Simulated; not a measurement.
# In3La, revPBE: a self-consistent calculation at fixed positions

Program: an electronic-structure code (development build), plane waves with its own PAW datasets. The cell is a known structure type with other elements put in, at an estimated volume, with no exact symmetry. It was generated, and needn't be a real material.

## Input

Lengths are in Å, energies in eV and positions fractional. Keys for the starting density, mixing and convergence are left out.

```yaml
crystal:
  lattice:
    - [4.64378138, -0.02594574, -0.02206245]
    - [-0.02594574, 4.67494795, -0.04867194]
    - [-0.02206245, -0.04867194, 4.68954362]
  atoms:
    - { symbol: In, position: [0.972186, 0.514479, 0.436432] }
    - { symbol: In, position: [0.503305, 0.987977, 0.547316] }
    - { symbol: In, position: [0.481594, 0.455157, 0.014711] }
    - { symbol: La, position: [0.969347, 0.997581, 0.044876] }
kpoints:
  mp_grid: { grid: [4, 4, 4], shift: [0.0, 0.5, 0.5] }
magnetization:
  spin_polarized: false
scf:
  occupations: { method: fermi_dirac, width: 0.1471 }
  lower_state_search: "off"
hamiltonian:
  pseudopotentials: { kind: paw }
  xc: revpbe
basis:
  ecutwfc: 420
```

## Result

- Free energy: -23069.5283 eV per cell, -5767.3821 eV per atom (its zero depends on the PAW datasets)
- Energy extrapolated to zero smearing: -23069.4585 eV per cell
- Valence electrons: 50
- k-points at the start of the run: 32
- Spin: not polarised

Electrons near each atom are the smooth valence density's integral over a sphere (radii in Å: In 1.40, La 1.40). The spheres may overlap, only waves up to 11 Å⁻¹ are summed, and the values aren't ionic charges.

| Atom | Electrons |
|---|---|
| In 1 | 11.55 |
| In 2 | 11.49 |
| In 3 | 11.51 |
| La 4 | 8.37 |

Long-wave Fourier components of the smooth valence density, as its integral over the cell times exp(-iG·r), in electrons:

| h k l | d, Å | Re | Im |
|---|---|---|---|
| 0 0 1 | 4.689 | -2.20 | -3.87 |
| 0 1 0 | 4.674 | -2.69 | -1.03 |
| 1 0 0 | 4.643 | -3.33 | 2.14 |
| 0 1 -1 | 3.345 | -3.61 | -8.54 |
| 1 0 -1 | 3.315 | -4.03 | 4.52 |
| 1 -1 0 | 3.313 | -3.44 | -1.89 |
| 1 0 1 | 3.284 | -2.71 | -7.59 |
| 0 1 1 | 3.276 | -3.79 | 1.50 |
| 1 1 0 | 3.276 | -4.28 | 2.97 |
| 1 -1 1 | 2.716 | 21.6 | -0.49 |
| 1 1 -1 | 2.713 | 21.8 | 4.97 |
| 1 -1 -1 | 2.696 | 23.1 | 1.35 |
| 1 1 1 | 2.659 | 21.9 | 3.29 |
| 0 0 2 | 2.344 | 16.6 | -1.40 |

This state isn't known to be the ground state.
